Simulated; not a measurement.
# LaCuGa3, r2SCAN +U: a self-consistent calculation at fixed positions

Program: an electronic-structure code (development build), plane waves with its own PAW datasets. The cell is a slab in vacuum. It was generated, and needn't be a real material.

## Input

Lengths are in Å, energies in eV and positions fractional. Keys for the starting density, mixing and convergence are left out.

```yaml
crystal:
  lattice:
    - [5.914011, 0.0, 0.0]
    - [1.44509, 3.972357, 0.0]
    - [0.0, 0.0, 15.402352]
  atoms:
    - { symbol: La, position: [0.959595, 0.999212, 0.224617] }
    - { symbol: Cu, position: [0.020319, 0.508701, 0.063098], spin: 1.0 }
    - { symbol: Ga, position: [0.312737, 0.855456, 0.036511] }
    - { symbol: Ga, position: [0.445741, 0.311886, 0.172531] }
    - { symbol: Ga, position: [0.634841, 0.680553, 0.140814] }
kpoints:
  mp_grid: { grid: [3, 5, 1], shift: [0.5, 0.5, 0.0] }
magnetization:
  spin_polarized: true
scf:
  occupations: { method: fermi_dirac, width: 0.1171 }
hamiltonian:
  pseudopotentials: { kind: paw }
  xc: r2scan
  hubbard:
    projectors: all-electron-ortho-atomic
    sites: [{ species: Cu, l: d, u_eff: 3.6 }]
basis:
  ecutwfc: 500
```

## Result

- Free energy: -24264.6698 eV per cell, -4852.9340 eV per atom (its zero depends on the PAW datasets)
- Energy extrapolated to zero smearing: -24264.6037 eV per cell
- Valence electrons: 69
- k-points at the start of the run: 8
- Spin: collinear
- Total spin moment of the cell: about -0.3 μB

Electrons near each atom are the smooth valence density's integral over a sphere (radii in Å: La 1.40, Cu 1.40, Ga 1.40). The spheres may overlap, only waves up to 11 Å⁻¹ are summed, and the values aren't ionic charges. The spin moments are the program's own, from other spheres that don't overlap.

| Atom | Electrons | Spin moment, μB |
|---|---|---|
| La 1 | 8.16 | -0.05 |
| Cu 2 | 18.33 | -0.01 |
| Ga 3 | 11.84 | -0.01 |
| Ga 4 | 12.12 | -0.01 |
| Ga 5 | 12.39 | 0.00 |

Eigenvalues of the Hubbard occupation matrices (spin up; spin down):

- Cu 2 3d: 0.97 0.98 0.99 0.99 0.99; 0.97 0.98 0.99 0.99 0.99

Long-wave Fourier components of the smooth valence density, as its integral over the cell times exp(-iG·r), in electrons:

| h k l | d, Å | Re | Im |
|---|---|---|---|
| 0 0 1 | 15.402 | 45.6 | -41.7 |
| 0 0 2 | 7.701 | 5.67 | -43.3 |
| 1 0 0 | 5.558 | 1.80 | -6.06 |
| 1 0 1 | 5.228 | 4.98 | -5.50 |
| 1 0 -1 | 5.228 | 1.28 | -10.9 |
| 0 0 3 | 5.134 | -9.76 | -20.5 |
| 1 0 2 | 4.507 | 8.84 | -8.26 |
| 1 0 -2 | 4.507 | 9.47 | -14.9 |
| 0 1 0 | 3.972 | -12.5 | 8.81 |
| 1 1 0 | 3.929 | -9.01 | -3.64 |
| 0 0 4 | 3.851 | -2.62 | -7.07 |
| 0 1 1 | 3.846 | -11.2 | 16.3 |
| 0 1 -1 | 3.846 | -13.2 | 3.90 |
| 1 1 1 | 3.807 | -8.76 | -4.29 |

This state isn't known to be the ground state.
